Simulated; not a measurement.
# HTi5Au2, a composed functional: a self-consistent calculation at fixed positions

Program: an electronic-structure code (development build), plane waves with its own PAW datasets. The cell is a crystal's, with a point defect. It was generated, and needn't be a real material.

## Input

Lengths are in Å, energies in eV and positions fractional. Keys for the starting density, mixing and convergence are left out.

```yaml
crystal:
  lattice:
    - [4.968772, 0.114716, -0.008532]
    - [0.114716, 4.792139, -0.006941]
    - [-0.008532, -0.006941, 4.804106]
  atoms:
    - { symbol: H, position: [0.261753, 0.002172, 0.514326] }
    - { symbol: Ti, position: [0.502989, 0.729553, 0.018297] }
    - { symbol: Ti, position: [0.700224, 0.005478, 0.499862] }
    - { symbol: Ti, position: [0.484112, 0.298414, 0.027521] }
    - { symbol: Ti, position: [0.975874, 0.471177, 0.754524] }
    - { symbol: Ti, position: [0.017634, 0.497773, 0.268268] }
    - { symbol: Au, position: [0.987959, 0.96868, 0.001553] }
    - { symbol: Au, position: [0.509947, 0.483798, 0.492269] }
kpoints:
  mp_grid: { grid: [4, 4, 4], shift: [0.5, 0.0, 0.0] }
magnetization:
  spin_polarized: false
scf:
  occupations: { method: fermi_dirac }
  lower_state_search: "off"
hamiltonian:
  pseudopotentials: { kind: paw }
  xc:
    exchange: { pbe: { weight: 1.0, kappa: 0.893, mu: 0.1446 } }
    correlation: pbe
basis:
  ecutwfc: 420
```

## Result

- Free energy: -38457.1990 eV per cell, -4807.1499 eV per atom (its zero depends on the PAW datasets)
- Energy extrapolated to zero smearing: -38457.0566 eV per cell
- Valence electrons: 99
- k-points at the start of the run: 32
- Spin: not polarised

Electrons near each atom are the smooth valence density's integral over a sphere (radii in Å: H 0.66, Ti 1.40, Au 1.40). The spheres may overlap, only waves up to 11 Å⁻¹ are summed, and the values aren't ionic charges.

| Atom | Electrons |
|---|---|
| H 1 | 0.48 |
| Ti 2 | 11.56 |
| Ti 3 | 11.07 |
| Ti 4 | 11.65 |
| Ti 5 | 11.31 |
| Ti 6 | 11.33 |
| Au 7 | 18.12 |
| Au 8 | 18.39 |

Long-wave Fourier components of the smooth valence density, as its integral over the cell times exp(-iG·r), in electrons:

| h k l | d, Å | Re | Im |
|---|---|---|---|
| 1 0 0 | 4.965 | -3.20 | 10.3 |
| 0 0 1 | 4.804 | 7.98 | -3.59 |
| 0 1 0 | 4.788 | -13.1 | -0.39 |
| 1 1 0 | 3.530 | 10.3 | 9.20 |
| 1 0 -1 | 3.458 | 13.9 | -10.2 |
| 1 0 1 | 3.446 | 9.60 | -4.45 |
| 0 1 -1 | 3.396 | 13.0 | 3.29 |
| 0 1 1 | 3.387 | 14.8 | 5.63 |
| 1 -1 0 | 3.368 | 11.0 | 4.85 |
| 1 1 -1 | 2.851 | 0.92 | -3.14 |
| 1 1 1 | 2.839 | 7.84 | -4.43 |
| 1 -1 -1 | 2.758 | 6.39 | -3.53 |
| 1 -1 1 | 2.757 | 7.02 | -6.13 |
| 2 0 0 | 2.482 | 37.6 | -1.74 |

This state isn't known to be the ground state.
